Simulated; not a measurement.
# ScB2, r2SCAN: a self-consistent calculation at fixed positions

Program: an electronic-structure code (development build), plane waves with its own PAW datasets. The cell is a known structure type with other elements put in, at an estimated volume. It was generated, and needn't be a real material.

## Input

Lengths are in Å, energies in eV and positions fractional. Keys for the starting density, mixing and convergence are left out.

```yaml
crystal:
  lattice:
    - [1.62986, 2.823, 0.0]
    - [-1.62986, 2.823, 0.0]
    - [0.0, 0.0, 3.625344]
  atoms:
    - { symbol: Sc, position: [0.0, 0.0, 0.0] }
    - { symbol: B, position: [0.3333, 0.3334, 0.5] }
    - { symbol: B, position: [0.6666, 0.6667, 0.5] }
kpoints:
  mp_grid: { grid: [6, 6, 5], shift: [0.0, 0.0, 0.5] }
magnetization:
  spin_polarized: false
scf:
  occupations: { method: gaussian, width: 0.1326 }
  lower_state_search: "off"
hamiltonian:
  pseudopotentials: { kind: paw }
  xc: r2scan
basis:
  ecutwfc: 500
```

## Result

- Free energy: -2456.2592 eV per cell, -818.7531 eV per atom (its zero depends on the PAW datasets)
- Energy extrapolated to zero smearing: -2456.2560 eV per cell
- Valence electrons: 17
- k-points at the start of the run: 39
- Spin: not polarised

Electrons near each atom are the smooth valence density's integral over a sphere (radii in Å: Sc 1.40, B 1.15). The spheres may overlap, only waves up to 11 Å⁻¹ are summed, and the values aren't ionic charges.

| Atom | Electrons |
|---|---|
| Sc 1 | 9.68 |
| B 2 | 2.98 |
| B 3 | 2.98 |

Long-wave Fourier components of the smooth valence density, as its integral over the cell times exp(-iG·r), in electrons:

| h k l | d, Å | Re | Im |
|---|---|---|---|
| 0 0 1 | 3.625 | 3.74 | 0.00 |
| 0 1 0 | 2.823 | 4.67 | 0.00 |
| 1 0 0 | 2.823 | 4.67 | 0.00 |
| 1 1 0 | 2.823 | 4.67 | 0.00 |
| 0 1 1 | 2.227 | 5.39 | 0.00 |
| 0 1 -1 | 2.227 | 5.39 | 0.00 |
| 1 0 1 | 2.227 | 5.39 | 0.00 |
| 1 0 -1 | 2.227 | 5.39 | 0.00 |
| 1 1 1 | 2.227 | 5.39 | 0.00 |
| 1 1 -1 | 2.227 | 5.39 | 0.00 |
| 0 0 2 | 1.813 | 4.02 | 0.00 |
| 1 -1 0 | 1.630 | 3.03 | 0.00 |
| 1 2 0 | 1.630 | 3.03 | 0.00 |
| 2 1 0 | 1.630 | 3.03 | 0.00 |

This state isn't known to be the ground state.
